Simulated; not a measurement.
# SnLuK2Se4, PBE: a self-consistent calculation at fixed positions

Program: an electronic-structure code (development build), plane waves with its own PAW datasets. The cell is a known structure type with other elements put in, then strained and with its atoms displaced. It was generated, and needn't be a real material.

## Input

Lengths are in Å, energies in eV and positions fractional. Keys for the starting density, mixing and convergence are left out.

```yaml
crystal:
  lattice:
    - [-4.039413, 4.127083, 3.56502]
    - [4.046729, -3.976711, 3.398941]
    - [4.028923, 3.966221, -3.390448]
  atoms:
    - { symbol: Sn, position: [0.48237, 0.503508, 0.003293] }
    - { symbol: Lu, position: [0.973448, 0.975987, 0.000799] }
    - { symbol: K, position: [0.489063, 0.976574, 0.506621] }
    - { symbol: K, position: [0.015698, 0.48338, 0.503095] }
    - { symbol: Se, position: [0.546991, 0.578702, 0.641223] }
    - { symbol: Se, position: [0.419352, 0.093454, 0.970592] }
    - { symbol: Se, position: [0.939611, 0.926557, 0.338521] }
    - { symbol: Se, position: [0.071342, 0.438456, 0.968897] }
kpoints:
  mp_grid: { grid: [4, 4, 3], shift: [0.5, 0.0, 0.0] }
magnetization:
  spin_polarized: false
scf:
  occupations: { method: cold, width: 0.0369 }
  lower_state_search: "off"
hamiltonian:
  pseudopotentials: { kind: paw }
  xc: pbe
basis:
  ecutwfc: 420
```

## Result

- Free energy: -45716.0076 eV per cell, -5714.5010 eV per atom (its zero depends on the PAW datasets)
- Energy extrapolated to zero smearing: -45716.0069 eV per cell
- Valence electrons: 121
- k-points at the start of the run: 24
- Spin: not polarised

Electrons near each atom are the smooth valence density's integral over a sphere (radii in Å: Sn 1.40, Lu 1.40, K 1.40, Se 1.40). The spheres may overlap, only waves up to 11 Å⁻¹ are summed, and the values aren't ionic charges.

| Atom | Electrons |
|---|---|
| Sn 1 | 12.32 |
| Lu 2 | 23.01 |
| K 3 | 7.86 |
| K 4 | 7.86 |
| Se 5 | 15.09 |
| Se 6 | 15.09 |
| Se 7 | 15.19 |
| Se 8 | 15.06 |

Long-wave Fourier components of the smooth valence density, as its integral over the cell times exp(-iG·r), in electrons:

| h k l | d, Å | Re | Im |
|---|---|---|---|
| 1 -1 0 | 5.722 | 31.1 | 3.51 |
| 0 0 1 | 5.707 | 30.4 | 4.44 |
| 1 0 0 | 5.391 | 9.99 | -2.50 |
| 0 1 0 | 5.277 | 8.85 | 3.64 |
| 1 0 -1 | 5.266 | 8.23 | 6.87 |
| 0 1 -1 | 5.166 | 7.30 | 3.18 |
| 1 -1 1 | 4.044 | 10.5 | -7.59 |
| 1 -1 -1 | 4.038 | 15.8 | 1.53 |
| 1 1 -1 | 3.479 | -9.05 | 15.6 |
| 2 -1 0 | 3.262 | 5.48 | 29.9 |
| 1 0 1 | 3.259 | 13.7 | -29.4 |
| 2 -1 -1 | 3.232 | 9.18 | 37.9 |
| 0 1 1 | 3.232 | 11.2 | -30.6 |
| 1 -2 0 | 3.187 | 15.3 | -39.3 |

This state isn't known to be the ground state.
